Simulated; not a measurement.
# Sm2O2, PBE with spin-orbit coupling: a self-consistent calculation at fixed positions

Program: an electronic-structure code (development build), plane waves with its own PAW datasets. The cell matches entry 9008717 of the Crystallography Open Database, at 1.006 times its volume per atom.

## Input

Lengths are in Å, energies in eV and positions fractional. Keys for the starting density, mixing and convergence are left out.

```yaml
crystal:
  lattice:
    - [2.49917992, 2.49917992, 4.99835985]
    - [4.99835985, 2.49917992, 2.49917992]
    - [2.49917992, 4.99835985, 2.49917992]
  atoms:
    - { symbol: Sm, position: [0.0, 0.0, 0.0], spin: 5, spin_axis: [0.40825, 0.8165, 0.40825] }
    - { symbol: Sm, position: [0.5, 0.5, 0.5], spin: 5, spin_axis: [0.40825, 0.8165, 0.40825] }
    - { symbol: O, position: [0.25, 0.25, 0.25] }
    - { symbol: O, position: [0.75, 0.75, 0.75] }
kpoints:
  mp_grid: { grid: [6, 6, 6], shift: [0.0, 0.0, 0.0] }
magnetization:
  noncollinear: true
  spin_orbit: true
scf:
  occupations: { method: fermi_dirac }
hamiltonian:
  pseudopotentials: { kind: paw_fr }
  xc: pbe
basis:
  ecutwfc: 420
```

## Result

- Free energy: -17647.5514 eV per cell, -4411.8879 eV per atom (its zero depends on the PAW datasets)
- Energy extrapolated to zero smearing: -17647.3538 eV per cell
- Valence electrons: 44
- k-points at the start of the run: 68
- Spin: spinor wavefunctions
- Total spin moment of the cell: about (-7.0, 6.1, -7.0) μB

Electrons near each atom are the smooth valence density's integral over a sphere (radii in Å: Sm 1.40, O 0.95). The spheres may overlap, only waves up to 11 Å⁻¹ are summed, and the values aren't ionic charges. The spin moments are the program's own, under a smooth weight round each atom that overlaps its neighbours', so an atom can show some of a neighbour's spin and they needn't add up to the total.

| Atom | Electrons | Spin moment (x, y, z), μB |
|---|---|---|
| Sm 1 | 13.90 | -3.18, 2.77, -3.18 |
| Sm 2 | 13.90 | -3.18, 2.77, -3.18 |
| O 3 | 5.65 | -0.04, 0.04, -0.04 |
| O 4 | 5.65 | -0.04, 0.04, -0.04 |

Long-wave Fourier components of the smooth valence density, as its integral over the cell times exp(-iG·r), in electrons:

| h k l | d, Å | Re | Im |
|---|---|---|---|
| 0 1 1 | 2.886 | 8.12 | 0.00 |
| 1 1 0 | 2.886 | 8.11 | 0.00 |
| 1 0 1 | 2.886 | 8.12 | 0.00 |
| 2 2 2 | 2.886 | 8.12 | 0.00 |
| 1 2 1 | 2.499 | 22.3 | 0.00 |
| 2 1 1 | 2.499 | 22.3 | 0.00 |
| 1 1 2 | 2.499 | 22.3 | 0.00 |
| 1 -1 0 | 1.767 | 13.0 | 0.00 |
| 0 1 -1 | 1.767 | 13.0 | 0.00 |
| 1 0 -1 | 1.767 | 13.0 | 0.00 |
| 3 3 2 | 1.767 | 13.0 | 0.00 |
| 2 3 3 | 1.767 | 13.0 | 0.00 |
| 3 2 3 | 1.767 | 13.0 | 0.00 |
| 0 2 0 | 1.507 | 1.87 | 0.00 |

This state isn't known to be the ground state. An open f shell has many self-consistent states, and a run often ends in a higher one.
